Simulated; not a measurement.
# In4As4Ca2, PBE: a self-consistent calculation at fixed positions

Program: an electronic-structure code (development build), plane waves with its own PAW datasets. The cell is strained, with displaced atoms. It was generated, and needn't be a real material.

## Input

Lengths are in Å, energies in eV and positions fractional. Keys for the starting density, mixing and convergence are left out.

```yaml
crystal:
  lattice:
    - [4.19465, -0.007239, 0.005498]
    - [-2.103595, 3.562461, -0.048379]
    - [0.023495, -0.225147, 18.205841]
  atoms:
    - { symbol: In, position: [0.303381, 0.61753, 0.164525] }
    - { symbol: In, position: [0.731483, 0.388116, 0.674444] }
    - { symbol: In, position: [0.345666, 0.680526, 0.323257] }
    - { symbol: In, position: [0.723072, 0.355096, 0.83861] }
    - { symbol: As, position: [0.292693, 0.68031, 0.593795] }
    - { symbol: As, position: [0.604646, 0.32163, 0.100445] }
    - { symbol: As, position: [0.263325, 0.596888, 0.874879] }
    - { symbol: As, position: [0.607088, 0.284758, 0.399177] }
    - { symbol: Ca, position: [0.007074, 0.986303, 0.000742] }
    - { symbol: Ca, position: [0.970007, 0.005957, 0.500035] }
kpoints:
  mp_grid: { grid: [5, 5, 1], shift: [0.0, 0.0, 0.0] }
magnetization:
  spin_polarized: false
scf:
  occupations: { method: fermi_dirac, width: 0.1397 }
  lower_state_search: "off"
hamiltonian:
  pseudopotentials: { kind: paw }
  xc: pbe
basis:
  ecutwfc: 420
```

## Result

- Free energy: -45451.9065 eV per cell, -4545.1906 eV per atom (its zero depends on the PAW datasets)
- Energy extrapolated to zero smearing: -45451.8529 eV per cell
- Valence electrons: 132
- k-points at the start of the run: 13
- Spin: not polarised

Electrons near each atom are the smooth valence density's integral over a sphere (radii in Å: In 1.40, As 1.40, Ca 1.40). The spheres may overlap, only waves up to 11 Å⁻¹ are summed, and the values aren't ionic charges.

| Atom | Electrons |
|---|---|
| In 1 | 11.51 |
| In 2 | 11.41 |
| In 3 | 11.43 |
| In 4 | 11.89 |
| As 5 | 14.15 |
| As 6 | 14.24 |
| As 7 | 14.59 |
| As 8 | 14.13 |
| Ca 9 | 8.41 |
| Ca 10 | 8.47 |

Long-wave Fourier components of the smooth valence density, as its integral over the cell times exp(-iG·r), in electrons:

| h k l | d, Å | Re | Im |
|---|---|---|---|
| 0 0 1 | 18.201 | -0.10 | 0.96 |
| 0 0 2 | 9.101 | 6.90 | 1.01 |
| 0 0 3 | 6.067 | -7.04 | -1.78 |
| 0 0 4 | 4.550 | -44.1 | -8.81 |
| 0 0 5 | 3.640 | -2.53 | -6.27 |
| 1 -1 0 | 3.619 | -27.6 | -1.74 |
| 1 0 0 | 3.608 | -19.3 | -5.63 |
| 1 -1 1 | 3.560 | 6.52 | -8.34 |
| 0 1 0 | 3.558 | -30.5 | -2.99 |
| 1 0 -1 | 3.546 | 8.22 | -13.6 |
| 1 -1 -1 | 3.539 | 2.73 | 5.26 |
| 1 0 1 | 3.532 | -3.87 | 11.8 |
| 0 1 -1 | 3.509 | -6.06 | 2.45 |
| 0 1 1 | 3.475 | -5.91 | -10.3 |

This state isn't known to be the ground state.
